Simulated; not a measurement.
# DyO3Ti, revPBE0: a self-consistent calculation at fixed positions

Program: an electronic-structure code (development build), plane waves with its own PAW datasets. The cell is a known structure type with other elements put in, at an estimated volume. It was generated, and needn't be a real material.

## Input

Lengths are in Å, energies in eV and positions fractional. Keys for the starting density, mixing and convergence are left out.

```yaml
crystal:
  lattice:
    - [3.83648, 0.0, 0.0]
    - [0.0, 3.83648, 0.0]
    - [0.0, 0.0, 3.83648]
  atoms:
    - { symbol: Dy, position: [0.0, 0.0, 0.0], spin: 5.0 }
    - { symbol: O, position: [0.5, 0.5, 0.0] }
    - { symbol: O, position: [0.0, 0.5, 0.5] }
    - { symbol: O, position: [0.5, 0.0, 0.5] }
    - { symbol: Ti, position: [0.5, 0.5, 0.5], spin: -1.0 }
kpoints:
  mp_grid: { grid: [3, 3, 3], shift: [0, 0, 0] }
magnetization:
  spin_polarized: true
scf:
  occupations: { method: fermi_dirac }
hamiltonian:
  pseudopotentials: { kind: paw }
  xc: revpbe0
basis:
  ecutwfc: 420
```

## Result

The hybrid ran on the mesh above. Its free energy and density were then corrected to a 5×5×5 mesh, by adding the change that a revPBE run showed between the two meshes.

- Free energy: -14824.7628 eV per cell, -2964.9526 eV per atom (its zero depends on the PAW datasets)
- Valence electrons: 50
- Spin: collinear
- Total spin moment of the cell: about 4.5 μB

Electrons near each atom are the smooth valence density's integral over a sphere (radii in Å: Dy 1.40, O 0.95, Ti 1.40). The spheres may overlap, only waves up to 11 Å⁻¹ are summed, and the values aren't ionic charges. The spin moments are the program's own, from other spheres that don't overlap.

| Atom | Electrons | Spin moment, μB |
|---|---|---|
| Dy 1 | 17.68 | 4.56 |
| O 2 | 5.83 | -0.01 |
| O 3 | 5.83 | -0.01 |
| O 4 | 5.83 | -0.01 |
| Ti 5 | 12.46 | 0.08 |

Long-wave Fourier components of the smooth valence density, as the integral over the cell of the density times exp(-iG·r), in electrons:

| h k l | d, Å | Re | Im |
|---|---|---|---|
| 0 0 1 | 3.837 | 0.98 | 0.00 |
| 0 1 0 | 3.837 | 0.98 | 0.00 |
| 1 0 0 | 3.837 | 0.97 | 0.00 |
| 0 1 1 | 2.713 | 14.1 | 0.00 |
| 0 1 -1 | 2.713 | 14.1 | 0.00 |
| 1 0 1 | 2.713 | 14.1 | 0.00 |
| 1 0 -1 | 2.713 | 14.1 | 0.00 |
| 1 1 0 | 2.713 | 14.1 | 0.00 |
| 1 -1 0 | 2.713 | 14.1 | 0.00 |
| 1 1 1 | 2.215 | 14.9 | 0.00 |
| 1 1 -1 | 2.215 | 14.9 | 0.00 |
| 1 -1 1 | 2.215 | 14.9 | 0.00 |
| 1 -1 -1 | 2.215 | 14.9 | 0.00 |
| 0 0 2 | 1.918 | 21.4 | 0.00 |

This state isn't known to be the ground state. The atoms' spin moments are those before the correction to the finer mesh. A hybrid can settle in a wrong state on a partly filled d or f shell, so these values are doubtful.
